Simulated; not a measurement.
# In4N4, a composed functional: a self-consistent calculation at fixed positions

Program: an electronic-structure code (development build), plane waves with its own PAW datasets. The cell is a slab in vacuum. It was generated, and needn't be a real material.

## Input

Lengths are in Å, energies in eV and positions fractional. Keys for the starting density, mixing and convergence are left out.

```yaml
crystal:
  lattice:
    - [3.35616, 0.0, 0.0]
    - [-1.61214, 3.03014, 0.0]
    - [0.0, 0.0, 19.651883]
  atoms:
    - { symbol: In, position: [0.564239, 0.319105, 0.097324] }
    - { symbol: In, position: [0.422068, 0.223786, 0.385635] }
    - { symbol: In, position: [0.206254, 0.617759, 0.235719] }
    - { symbol: In, position: [0.02498, 0.605274, 0.52216] }
    - { symbol: "N", position: [0.576791, 0.289069, 0.193282] }
    - { symbol: "N", position: [0.41887, 0.27578, 0.490145] }
    - { symbol: "N", position: [0.34721, 0.76561, 0.052055] }
    - { symbol: "N", position: [0.12052, 0.559372, 0.330984] }
kpoints:
  mp_grid: { grid: [6, 6, 1], shift: [0.5, 0.0, 0.0] }
magnetization:
  spin_polarized: false
scf:
  occupations: { method: methfessel_paxton, width: 0.1204 }
  lower_state_search: "off"
hamiltonian:
  pseudopotentials: { kind: paw }
  xc: { exchange: { rpw86: 0.6, b88: 0.4 }, correlation: lda }
basis:
  ecutwfc: 420
```

## Result

- Free energy: -24328.0933 eV per cell, -3041.0117 eV per atom (its zero depends on the PAW datasets)
- Energy extrapolated to zero smearing: -24328.0913 eV per cell
- Valence electrons: 72
- k-points at the start of the run: 18
- Spin: not polarised

Electrons near each atom are the smooth valence density's integral over a sphere (radii in Å: In 1.40, N 1.02). The spheres may overlap, only waves up to 11 Å⁻¹ are summed, and the values aren't ionic charges.

| Atom | Electrons |
|---|---|
| In 1 | 12.17 |
| In 2 | 11.74 |
| In 3 | 12.07 |
| In 4 | 11.86 |
| N 5 | 5.08 |
| N 6 | 5.07 |
| N 7 | 4.73 |
| N 8 | 4.98 |

Long-wave Fourier components of the smooth valence density, as its integral over the cell times exp(-iG·r), in electrons:

| h k l | d, Å | Re | Im |
|---|---|---|---|
| 0 0 1 | 19.652 | -11.5 | -37.6 |
| 0 0 2 | 9.826 | 7.96 | -6.22 |
| 0 0 3 | 6.551 | -11.3 | -7.04 |
| 0 0 4 | 4.913 | 4.71 | -8.40 |
| 0 0 5 | 3.930 | -6.35 | -0.02 |
| 0 0 6 | 3.275 | -3.66 | -18.5 |
| 0 1 0 | 3.030 | -18.1 | -6.83 |
| 0 1 1 | 2.995 | -1.58 | 10.2 |
| 0 1 -1 | 2.995 | 9.66 | -8.55 |
| 1 0 0 | 2.963 | -9.78 | -14.3 |
| 1 0 1 | 2.930 | -17.9 | 15.1 |
| 1 0 -1 | 2.930 | 0.36 | -2.46 |
| 1 -1 0 | 2.909 | -15.0 | -17.1 |
| 0 1 2 | 2.896 | 3.19 | 1.59 |

This state isn't known to be the ground state.
